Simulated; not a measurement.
# Gd2Cr6B4, PBE +U: a self-consistent calculation at fixed positions

Program: an electronic-structure code (development build), plane waves with its own PAW datasets. The cell is a known structure type with other elements put in, at an estimated volume. It was generated, and needn't be a real material.

## Input

Lengths are in Å, energies in eV and positions fractional. Keys for the starting density, mixing and convergence are left out.

```yaml
crystal:
  lattice:
    - [10.59405653, 0.0, 0.0]
    - [-2.64851463, 4.58736501, 0.0]
    - [0.0, 0.0, 3.03119163]
  atoms:
    - { symbol: Gd, position: [0.0, 0.0, 0.0], spin: 7.0 }
    - { symbol: Gd, position: [0.5, 0.0, 0.0], spin: 7.0 }
    - { symbol: Cr, position: [0.25, 0.0, 0.5], spin: 3.0 }
    - { symbol: Cr, position: [0.75, 0.0, 0.5], spin: 3.0 }
    - { symbol: Cr, position: [0.25, 0.5, 0.5], spin: 3.0 }
    - { symbol: Cr, position: [0.75, 0.5, 0.5], spin: 3.0 }
    - { symbol: Cr, position: [0.0, 0.5, 0.5], spin: 3.0 }
    - { symbol: Cr, position: [0.5, 0.5, 0.5], spin: 3.0 }
    - { symbol: B, position: [0.16665, 0.6667, 0.0] }
    - { symbol: B, position: [0.66665, 0.6667, 0.0] }
    - { symbol: B, position: [0.3333, 0.3333, 0.0] }
    - { symbol: B, position: [0.8333, 0.3333, 0.0] }
kpoints:
  mp_grid: { grid: [2, 4, 6], shift: [0.0, 0.0, 0.0] }
magnetization:
  spin_polarized: true
scf:
  occupations: { method: gaussian, width: 0.0514 }
hamiltonian:
  pseudopotentials: { kind: paw }
  xc: pbe
  hubbard:
    projectors: all-electron-ortho-atomic
    sites:
      - { species: Cr, l: d, u_eff: 1.94 }
      - { species: Gd, l: f, u_eff: 3.19 }
basis:
  ecutwfc: 420
```

## Result

- Free energy: -39544.0035 eV per cell, -3295.3336 eV per atom (its zero depends on the PAW datasets)
- Energy extrapolated to zero smearing: -39544.0028 eV per cell
- Valence electrons: 132
- k-points at the start of the run: 24
- Spin: collinear
- Total spin moment of the cell: about -1.5 μB

Electrons near each atom are the smooth valence density's integral over a sphere (radii in Å: Gd 1.40, Cr 1.40, B 1.15). The spheres may overlap, only waves up to 11 Å⁻¹ are summed, and the values aren't ionic charges. The spin moments are the program's own, from other spheres that don't overlap.

| Atom | Electrons | Spin moment, μB |
|---|---|---|
| Gd 1 | 15.98 | 7.14 |
| Gd 2 | 15.98 | 7.14 |
| Cr 3 | 13.88 | -2.34 |
| Cr 4 | 13.88 | -2.34 |
| Cr 5 | 13.88 | -2.35 |
| Cr 6 | 13.88 | -2.35 |
| Cr 7 | 13.88 | -2.35 |
| Cr 8 | 13.88 | -2.35 |
| B 9 | 3.13 | 0.22 |
| B 10 | 3.13 | 0.22 |
| B 11 | 3.13 | 0.22 |
| B 12 | 3.13 | 0.22 |

Long-wave Fourier components of the smooth valence density, as its integral over the cell times exp(-iG·r), in electrons:

| h k l | d, Å | Re | Im |
|---|---|---|---|
| 0 1 0 | 4.587 | -0.04 | 0.00 |
| 2 -1 0 | 4.587 | -0.05 | 0.00 |
| 2 0 0 | 4.587 | -0.05 | 0.00 |
| 0 0 1 | 3.031 | -29.9 | 0.00 |
| 2 -2 0 | 2.648 | 6.03 | 0.00 |
| 2 1 0 | 2.648 | 6.03 | 0.00 |
| 4 -1 0 | 2.648 | 6.04 | 0.00 |
| 0 1 1 | 2.529 | 32.1 | 0.00 |
| 0 1 -1 | 2.529 | 32.1 | 0.00 |
| 2 -1 1 | 2.529 | 32.1 | 0.00 |
| 2 -1 -1 | 2.529 | 32.1 | 0.00 |
| 2 0 1 | 2.529 | 32.1 | 0.00 |
| 2 0 -1 | 2.529 | 32.1 | 0.00 |
| 0 2 0 | 2.294 | 59.5 | 0.00 |

This state isn't known to be the ground state.
